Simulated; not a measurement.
# Cl2B2N2H10, r2SCAN: a self-consistent calculation at fixed positions

Program: an electronic-structure code (development build), plane waves with its own PAW datasets. The cell comes from a database entry, at a slightly scaled volume.

## Input

Lengths are in Å, energies in eV and positions fractional. Keys for the starting density, mixing and convergence are left out.

```yaml
crystal:
  lattice:
    - [3.358194, 2.967488, 0.0]
    - [3.358194, -2.967488, 0.0]
    - [0.0, 0.0, -8.308066]
  atoms:
    - { symbol: Cl, position: [0.65433, 0.34567, 0.15496] }
    - { symbol: Cl, position: [0.34567, 0.65433, 0.65496] }
    - { symbol: B, position: [0.8555, 0.1445, 0.9748] }
    - { symbol: B, position: [0.1445, 0.8555, 0.4748] }
    - { symbol: "N", position: [0.1028, 0.8972, 0.0465] }
    - { symbol: "N", position: [0.8972, 0.1028, 0.5465] }
    - { symbol: H, position: [0.97, 0.316, 0.908] }
    - { symbol: H, position: [0.03, 0.684, 0.408] }
    - { symbol: H, position: [0.684, 0.03, 0.908] }
    - { symbol: H, position: [0.316, 0.97, 0.408] }
    - { symbol: H, position: [0.212899, 0.787101, 0.951919] }
    - { symbol: H, position: [0.787101, 0.212899, 0.451919] }
    - { symbol: H, position: [0.011496, 0.7436, 0.116048] }
    - { symbol: H, position: [0.988504, 0.2564, 0.616048] }
    - { symbol: H, position: [0.2564, 0.988504, 0.116048] }
    - { symbol: H, position: [0.7436, 0.011496, 0.616048] }
kpoints:
  mp_grid: { grid: [4, 4, 2], shift: [0.0, 0.0, 0.0] }
magnetization:
  spin_polarized: false
scf:
  occupations: { method: fermi_dirac, width: 0.149 }
  lower_state_search: "off"
hamiltonian:
  pseudopotentials: { kind: paw }
  xc: r2scan
basis:
  ecutwfc: 500
```

## Result

- Free energy: -3417.2119 eV per cell, -213.5757 eV per atom (its zero depends on the PAW datasets)
- Energy extrapolated to zero smearing: -3417.2119 eV per cell
- Valence electrons: 40
- k-points at the start of the run: 14
- Spin: not polarised

Electrons near each atom are the smooth valence density's integral over a sphere (radii in Å: Cl 1.28, B 1.15, N 1.02, H 0.66). The spheres may overlap, only waves up to 11 Å⁻¹ are summed, and the values aren't ionic charges.

| Atom | Electrons |
|---|---|
| Cl 1 | 6.31 |
| Cl 2 | 6.31 |
| B 3 | 3.78 |
| B 4 | 3.78 |
| N 5 | 5.61 |
| N 6 | 5.61 |
| H 7 | 0.87 |
| H 8 | 0.87 |
| H 9 | 0.87 |
| H 10 | 0.87 |
| H 11 | 0.94 |
| H 12 | 0.94 |
| H 13 | 0.94 |
| H 14 | 0.94 |
| H 15 | 0.94 |
| H 16 | 0.94 |

Long-wave Fourier components of the smooth valence density, as its integral over the cell times exp(-iG·r), in electrons:

| h k l | d, Å | Re | Im |
|---|---|---|---|
| 0 1 0 | 4.447 | 6.10 | 0.00 |
| 1 0 0 | 4.447 | 6.10 | 0.00 |
| 0 0 2 | 4.154 | 9.73 | -11.2 |
| 0 1 1 | 3.921 | -2.91 | -1.91 |
| 0 1 -1 | 3.921 | 2.91 | -1.91 |
| 1 0 1 | 3.921 | 2.91 | 1.91 |
| 1 0 -1 | 3.921 | -2.91 | 1.91 |
| 1 1 0 | 3.358 | 19.2 | 0.00 |
| 0 1 2 | 3.036 | 8.35 | 1.24 |
| 0 1 -2 | 3.036 | 8.35 | -1.24 |
| 1 0 2 | 3.036 | 8.35 | 1.24 |
| 1 0 -2 | 3.036 | 8.35 | -1.24 |
| 1 -1 0 | 2.967 | -4.21 | 0.00 |
| 1 -1 1 | 2.795 | -9.56 | -6.97 |

This state isn't known to be the ground state.
